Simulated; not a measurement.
# Hf2Ge4, PBE: a self-consistent calculation at fixed positions

Program: an electronic-structure code (development build), plane waves with its own PAW datasets. The cell is strained, with displaced atoms. It was generated, and needn't be a real material.

## Input

Lengths are in Å, energies in eV and positions fractional. Keys for the starting density, mixing and convergence are left out.

```yaml
crystal:
  lattice:
    - [3.909831, 0.031145, 0.030147]
    - [1.893676, -7.775504, 0.115026]
    - [-0.029866, 0.05036, -3.707046]
  atoms:
    - { symbol: Hf, position: [0.121101, 0.799837, 0.760313] }
    - { symbol: Hf, position: [0.881558, 0.189514, 0.196326] }
    - { symbol: Ge, position: [0.753892, 0.479689, 0.765188] }
    - { symbol: Ge, position: [0.299306, 0.487763, 0.301622] }
    - { symbol: Ge, position: [0.45038, 0.116655, 0.773289] }
    - { symbol: Ge, position: [0.539496, 0.882826, 0.252686] }
kpoints:
  mp_grid: { grid: [5, 3, 5], shift: [0.5, 0.5, 0.5] }
magnetization:
  spin_polarized: false
scf:
  occupations: { method: fermi_dirac }
  lower_state_search: "off"
hamiltonian:
  pseudopotentials: { kind: paw }
  xc: pbe
basis:
  ecutwfc: 420
```

## Result

- Free energy: -48624.3743 eV per cell, -8104.0624 eV per atom (its zero depends on the PAW datasets)
- Energy extrapolated to zero smearing: -48624.3490 eV per cell
- Valence electrons: 108
- k-points at the start of the run: 38
- Spin: not polarised

Electrons near each atom are the smooth valence density's integral over a sphere (radii in Å: Hf 1.40, Ge 1.40). The spheres may overlap, only waves up to 11 Å⁻¹ are summed, and the values aren't ionic charges.

| Atom | Electrons |
|---|---|
| Hf 1 | 23.96 |
| Hf 2 | 24.08 |
| Ge 3 | 13.01 |
| Ge 4 | 12.97 |
| Ge 5 | 13.28 |
| Ge 6 | 13.26 |

Long-wave Fourier components of the smooth valence density, as its integral over the cell times exp(-iG·r), in electrons:

| h k l | d, Å | Re | Im |
|---|---|---|---|
| 0 1 0 | 7.788 | 9.81 | -2.10 |
| 0 2 0 | 3.894 | -7.12 | 2.39 |
| 1 0 0 | 3.806 | 4.97 | -0.35 |
| 1 1 0 | 3.777 | 19.4 | -0.03 |
| 0 0 1 | 3.706 | 6.82 | 1.43 |
| 0 1 -1 | 3.381 | 25.7 | -4.35 |
| 0 1 1 | 3.312 | -13.5 | -6.84 |
| 1 -1 0 | 3.147 | -22.4 | -0.33 |
| 1 2 0 | 3.099 | -15.4 | -0.69 |
| 0 2 -1 | 2.721 | -3.79 | -3.09 |
| 1 1 -1 | 2.675 | 8.75 | -4.02 |
| 1 0 -1 | 2.667 | -4.58 | 2.52 |
| 0 2 1 | 2.650 | -9.25 | -6.36 |
| 1 0 1 | 2.643 | 13.3 | 9.48 |

This state isn't known to be the ground state.
